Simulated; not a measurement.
# F6CrHg, r2SCAN: a self-consistent calculation at fixed positions

Program: an electronic-structure code (development build), plane waves with its own PAW datasets. The cell is strained, with displaced atoms. It was generated, and needn't be a real material.

## Input

Lengths are in Å, energies in eV and positions fractional. Keys for the starting density, mixing and convergence are left out.

```yaml
crystal:
  lattice:
    - [5.286119, -0.000385, 0.002411]
    - [-2.643393, 4.584821, -0.001401]
    - [0.002458, -3.056624, 4.916633]
  atoms:
    - { symbol: F, position: [0.290704, 0.83899, 0.763123] }
    - { symbol: F, position: [0.923596, 0.184889, 0.793402] }
    - { symbol: F, position: [0.614229, 0.526897, 0.765855] }
    - { symbol: F, position: [0.773977, 0.171853, 0.220595] }
    - { symbol: F, position: [0.061958, 0.824939, 0.195335] }
    - { symbol: F, position: [0.366479, 0.442544, 0.195172] }
    - { symbol: Cr, position: [0.014044, 0.005808, 0.97153] }
    - { symbol: Hg, position: [0.515448, 0.982186, 0.48239] }
kpoints:
  mp_grid: { grid: [4, 5, 4], shift: [0.0, 0.0, 0.5] }
magnetization:
  spin_polarized: false
scf:
  occupations: { method: fermi_dirac }
  lower_state_search: "off"
hamiltonian:
  pseudopotentials: { kind: paw }
  xc: r2scan
basis:
  ecutwfc: 500
```

## Result

- Free energy: -22066.5841 eV per cell, -2758.3230 eV per atom (its zero depends on the PAW datasets)
- Energy extrapolated to zero smearing: -22066.4116 eV per cell
- Valence electrons: 76
- k-points at the start of the run: 40
- Spin: not polarised

Electrons near each atom are the smooth valence density's integral over a sphere (radii in Å: F 0.96, Cr 1.40, Hg 1.40). The spheres may overlap, only waves up to 11 Å⁻¹ are summed, and the values aren't ionic charges.

| Atom | Electrons |
|---|---|
| F 1 | 6.64 |
| F 2 | 6.69 |
| F 3 | 6.64 |
| F 4 | 6.64 |
| F 5 | 6.63 |
| F 6 | 6.69 |
| Cr 7 | 13.48 |
| Hg 8 | 18.32 |

Long-wave Fourier components of the smooth valence density, as its integral over the cell times exp(-iG·r), in electrons:

| h k l | d, Å | Re | Im |
|---|---|---|---|
| 0 0 1 | 4.917 | 3.48 | 0.78 |
| 0 1 -1 | 4.378 | -1.92 | -2.65 |
| 1 0 0 | 4.374 | -2.82 | 0.66 |
| 1 -1 0 | 4.373 | -4.41 | 4.12 |
| 0 1 0 | 3.893 | 24.5 | -0.23 |
| 1 -1 1 | 3.892 | 25.5 | -1.19 |
| 1 0 -1 | 3.889 | 27.2 | -2.91 |
| 0 1 -2 | 2.873 | 18.5 | -4.97 |
| 1 0 1 | 2.873 | 21.0 | -2.40 |
| 1 -1 -1 | 2.871 | 21.2 | -3.59 |
| 1 -2 1 | 2.646 | 1.19 | -1.38 |
| 1 1 -1 | 2.646 | 3.73 | -2.51 |
| 2 -1 0 | 2.643 | 8.14 | -3.57 |
| 1 -1 2 | 2.481 | -4.52 | -0.34 |

This state isn't known to be the ground state.
